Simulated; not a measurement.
# Cs4Sn2As4, PBEsol: a self-consistent calculation at fixed positions

Program: an electronic-structure code (development build), plane waves with its own PAW datasets. The cell is strained, with displaced atoms. It was generated, and needn't be a real material.

## Input

Lengths are in Å, energies in eV and positions fractional. Keys for the starting density, mixing and convergence are left out.

```yaml
crystal:
  lattice:
    - [-0.147687, 0.034386, 6.697041]
    - [7.042395, -3.769364, 3.173736]
    - [7.163458, 3.7189, -3.485062]
  atoms:
    - { symbol: Cs, position: [0.356038, 0.989055, 0.710705] }
    - { symbol: Cs, position: [0.657332, 0.991391, 0.326518] }
    - { symbol: Cs, position: [0.16585, 0.695118, 0.017615] }
    - { symbol: Cs, position: [0.876196, 0.288908, 0.011384] }
    - { symbol: Sn, position: [0.272494, 0.49562, 0.513392] }
    - { symbol: Sn, position: [0.776414, 0.498087, 0.506896] }
    - { symbol: As, position: [0.337352, 0.769145, 0.421793] }
    - { symbol: As, position: [0.652262, 0.223317, 0.549123] }
    - { symbol: As, position: [0.211166, 0.403424, 0.80697] }
    - { symbol: As, position: [0.823658, 0.562029, 0.252704] }
kpoints:
  mp_grid: { grid: [4, 3, 3], shift: [0.5, 0.0, 0.0] }
magnetization:
  spin_polarized: false
scf:
  occupations: { method: fermi_dirac, width: 0.0152 }
  lower_state_search: "off"
hamiltonian:
  pseudopotentials: { kind: paw }
  xc: pbesol
basis:
  ecutwfc: 420
```

## Result

- Free energy: -53498.2963 eV per cell, -5349.8296 eV per atom (its zero depends on the PAW datasets)
- Energy extrapolated to zero smearing: -53498.2963 eV per cell
- Valence electrons: 124
- k-points at the start of the run: 18
- Spin: not polarised

Electrons near each atom are the smooth valence density's integral over a sphere (radii in Å: Cs 1.40, Sn 1.40, As 1.40). The spheres may overlap, only waves up to 11 Å⁻¹ are summed, and the values aren't ionic charges.

| Atom | Electrons |
|---|---|
| Cs 1 | 6.69 |
| Cs 2 | 6.71 |
| Cs 3 | 6.70 |
| Cs 4 | 6.69 |
| Sn 5 | 12.41 |
| Sn 6 | 12.52 |
| As 7 | 14.16 |
| As 8 | 14.05 |
| As 9 | 14.05 |
| As 10 | 14.28 |

Long-wave Fourier components of the smooth valence density, as its integral over the cell times exp(-iG·r), in electrons:

| h k l | d, Å | Re | Im |
|---|---|---|---|
| 0 1 1 | 7.098 | 31.8 | -0.52 |
| 0 1 0 | 6.665 | -34.8 | -2.38 |
| 0 0 1 | 6.628 | -36.2 | -2.30 |
| 1 0 -1 | 6.158 | -0.61 | -4.03 |
| 1 1 0 | 5.953 | -0.66 | 0.49 |
| 1 0 0 | 5.025 | -4.80 | -2.16 |
| 1 1 -1 | 4.975 | 3.14 | 2.02 |
| 1 -1 -1 | 4.176 | 26.5 | -1.36 |
| 1 0 -2 | 4.129 | -21.8 | 1.50 |
| 1 1 1 | 4.030 | -26.0 | -1.65 |
| 1 2 0 | 4.021 | 27.5 | 3.75 |
| 0 2 1 | 4.018 | -25.1 | 3.12 |
| 0 1 2 | 3.993 | -20.2 | -5.50 |
| 1 -1 -2 | 3.946 | -3.51 | 3.27 |

This state isn't known to be the ground state.
